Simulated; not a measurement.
# O2NaTl, r2SCAN: a self-consistent calculation at fixed positions

Program: an electronic-structure code (development build), plane waves with its own PAW datasets. The cell is a crystal's, with a point defect. It was generated, and needn't be a real material.

## Input

Lengths are in Å, energies in eV and positions fractional. Keys for the starting density, mixing and convergence are left out.

```yaml
crystal:
  lattice:
    - [1.664325, 2.938884, 0.000677]
    - [-1.681961, 2.949066, -0.000267]
    - [0.00743, -1.962261, 5.64138]
  atoms:
    - { symbol: O, position: [0.231699, 0.297011, 0.78006] }
    - { symbol: Na, position: [0.704247, 0.800811, 0.238251] }
    - { symbol: O, position: [0.494076, 0.503498, 0.49449] }
    - { symbol: Tl, position: [0.999261, 0.989473, 0.964461] }
kpoints:
  mp_grid: { grid: [6, 6, 3], shift: [0.5, 0.5, 0.5] }
magnetization:
  spin_polarized: false
scf:
  occupations: { method: fermi_dirac, width: 0.1018 }
  lower_state_search: "off"
hamiltonian:
  pseudopotentials: { kind: paw }
  xc: r2scan
basis:
  ecutwfc: 500
```

## Result

- Free energy: -14077.2900 eV per cell, -3519.3225 eV per atom (its zero depends on the PAW datasets)
- Energy extrapolated to zero smearing: -14077.2263 eV per cell
- Valence electrons: 34
- k-points at the start of the run: 54
- Spin: not polarised

Electrons near each atom are the smooth valence density's integral over a sphere (radii in Å: O 0.95, Na 1.40, Tl 1.40). The spheres may overlap, only waves up to 11 Å⁻¹ are summed, and the values aren't ionic charges.

| Atom | Electrons |
|---|---|
| O 1 | 5.52 |
| Na 2 | 8.80 |
| O 3 | 5.32 |
| Tl 4 | 11.54 |

Long-wave Fourier components of the smooth valence density, as the integral over the cell of the density times exp(-iG·r), in electrons:

| h k l | d, Å | Re | Im |
|---|---|---|---|
| 0 0 1 | 5.641 | 6.21 | -0.44 |
| 1 1 -1 | 2.900 | 1.54 | -3.06 |
| 0 1 0 | 2.874 | 3.09 | 2.54 |
| 1 0 0 | 2.860 | 0.92 | 1.81 |
| 0 0 2 | 2.821 | -0.16 | 3.57 |
| 1 1 0 | 2.781 | -0.05 | 1.42 |
| 0 1 -1 | 2.758 | 0.28 | 1.71 |
| 1 0 -1 | 2.744 | 0.04 | -3.89 |
| 1 1 -2 | 2.416 | 18.2 | -2.39 |
| 0 1 1 | 2.401 | 17.7 | -1.73 |
| 1 0 1 | 2.394 | 18.0 | 3.18 |
| 1 1 1 | 2.221 | -0.33 | 3.63 |
| 0 1 -2 | 2.210 | -1.84 | -3.04 |
| 1 0 -2 | 2.202 | 0.09 | -4.45 |

This state isn't known to be the ground state.
